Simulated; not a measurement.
# AgCl, a composed functional: a self-consistent calculation at fixed positions

Program: an electronic-structure code (development build), plane waves with its own PAW datasets. The cell is a known structure type with other elements put in, then strained and with its atoms displaced. It was generated, and needn't be a real material.

## Input

Lengths are in Å, energies in eV and positions fractional. Keys for the starting density, mixing and convergence are left out.

```yaml
crystal:
  lattice:
    - [3.313925, -0.06563, -0.052948]
    - [-0.06563, 3.285966, -0.016062]
    - [-0.052948, -0.016062, 3.662609]
  atoms:
    - { symbol: Ag, position: [0.997834, 0.000499, 0.993323] }
    - { symbol: Cl, position: [0.490846, 0.500985, 0.497292] }
kpoints:
  mp_grid: { grid: [5, 6, 5], shift: [0.0, 0.0, 0.0] }
magnetization:
  spin_polarized: false
scf:
  occupations: { method: fermi_dirac, width: 0.0227 }
  lower_state_search: "off"
hamiltonian:
  pseudopotentials: { kind: paw }
  xc:
    exchange: { pbe: { weight: 1.0, kappa: 1.202, mu: 0.1653 } }
    correlation: { pbe: { weight: 1.0, beta: 0.0732 } }
basis:
  ecutwfc: 420
```

## Result

- Free energy: -8617.3241 eV per cell, -4308.6621 eV per atom (its zero depends on the PAW datasets)
- Energy extrapolated to zero smearing: -8617.3241 eV per cell
- Valence electrons: 26
- k-points at the start of the run: 76
- Spin: not polarised

Electrons near each atom are the smooth valence density's integral over a sphere (radii in Å: Ag 1.40, Cl 1.28). The spheres may overlap, only waves up to 11 Å⁻¹ are summed, and the values aren't ionic charges.

| Atom | Electrons |
|---|---|
| Ag 1 | 17.77 |
| Cl 2 | 6.16 |

Long-wave Fourier components of the smooth valence density, as its integral over the cell times exp(-iG·r), in electrons:

| h k l | d, Å | Re | Im |
|---|---|---|---|
| 0 0 1 | 3.661 | 9.81 | 0.52 |
| 1 0 0 | 3.311 | 9.51 | -0.05 |
| 0 1 0 | 3.284 | 9.48 | -0.02 |
| 1 0 -1 | 2.494 | 13.4 | -0.21 |
| 0 1 -1 | 2.457 | 13.2 | -0.54 |
| 0 1 1 | 2.432 | 13.0 | 0.44 |
| 1 0 1 | 2.419 | 12.9 | 0.76 |
| 1 -1 0 | 2.380 | 12.6 | 0.32 |
| 1 1 0 | 2.286 | 12.0 | 0.21 |
| 1 -1 -1 | 2.009 | 7.16 | -0.28 |
| 1 -1 1 | 1.982 | 7.06 | 0.39 |
| 1 1 -1 | 1.964 | 7.00 | -0.30 |
| 1 1 1 | 1.915 | 6.82 | 0.34 |
| 0 0 2 | 1.831 | 8.38 | 0.66 |

This state isn't known to be the ground state.
